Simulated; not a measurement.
# Zr2, a composed functional: a self-consistent calculation at fixed positions

Program: an electronic-structure code (development build), plane waves with its own PAW datasets. The cell is a known structure type with other elements put in, at an estimated volume. It was generated, and needn't be a real material.

## Input

Lengths are in Å, energies in eV and positions fractional. Keys for the starting density, mixing and convergence are left out.

```yaml
crystal:
  lattice:
    - [1.501834, 2.60125, 0.0]
    - [-1.501834, 2.60125, 0.0]
    - [0.0, 0.0, 4.752387]
  atoms:
    - { symbol: Zr, position: [0.33333, 0.33334, 0.25] }
    - { symbol: Zr, position: [0.66666, 0.66667, 0.75] }
kpoints:
  mp_grid: { grid: [4, 4, 2], shift: [0, 0, 0] }
magnetization:
  spin_polarized: false
scf:
  occupations: { method: fermi_dirac }
hamiltonian:
  pseudopotentials: { kind: paw }
  xc:
    exchange: pbe
    correlation: pbe
    exx: { coeff: 0.257, omega: 0.244 }
basis:
  ecutwfc: 420
```

## Result

The hybrid ran on the mesh above. Its free energy and density were then corrected to a 7×7×4 mesh, by adding the change that a PBE run showed between the two meshes.

- Free energy: -8371.3288 eV per cell, -4185.6644 eV per atom (its zero depends on the PAW datasets)
- Valence electrons: 24
- k-points at the start of the run: 8
- Spin: not polarised

Electrons near each atom are the smooth valence density's integral over a sphere (radii in Å: Zr 1.40). The spheres may overlap, only waves up to 11 Å⁻¹ are summed, and the values aren't ionic charges.

| Atom | Electrons |
|---|---|
| Zr 1 | 10.43 |
| Zr 2 | 10.43 |

Long-wave Fourier components of the smooth valence density, as its integral over the cell times exp(-iG·r), in electrons:

| h k l | d, Å | Re | Im |
|---|---|---|---|
| 0 1 0 | 2.601 | -4.95 | 0.00 |
| 1 0 0 | 2.601 | -4.95 | 0.00 |
| 1 1 0 | 2.601 | -4.95 | 0.00 |
| 0 0 2 | 2.376 | -8.63 | 0.00 |
| 0 1 1 | 2.282 | -6.87 | 0.00 |
| 0 1 -1 | 2.282 | 6.87 | 0.00 |
| 1 0 1 | 2.282 | -6.87 | 0.00 |
| 1 0 -1 | 2.282 | 6.87 | 0.00 |
| 1 1 1 | 2.282 | 6.87 | 0.00 |
| 1 1 -1 | 2.282 | -6.87 | 0.00 |
| 0 1 2 | 1.754 | 2.43 | 0.00 |
| 0 1 -2 | 1.754 | 2.43 | 0.00 |
| 1 0 2 | 1.754 | 2.43 | 0.00 |
| 1 0 -2 | 1.754 | 2.43 | 0.00 |

This state isn't known to be the ground state.
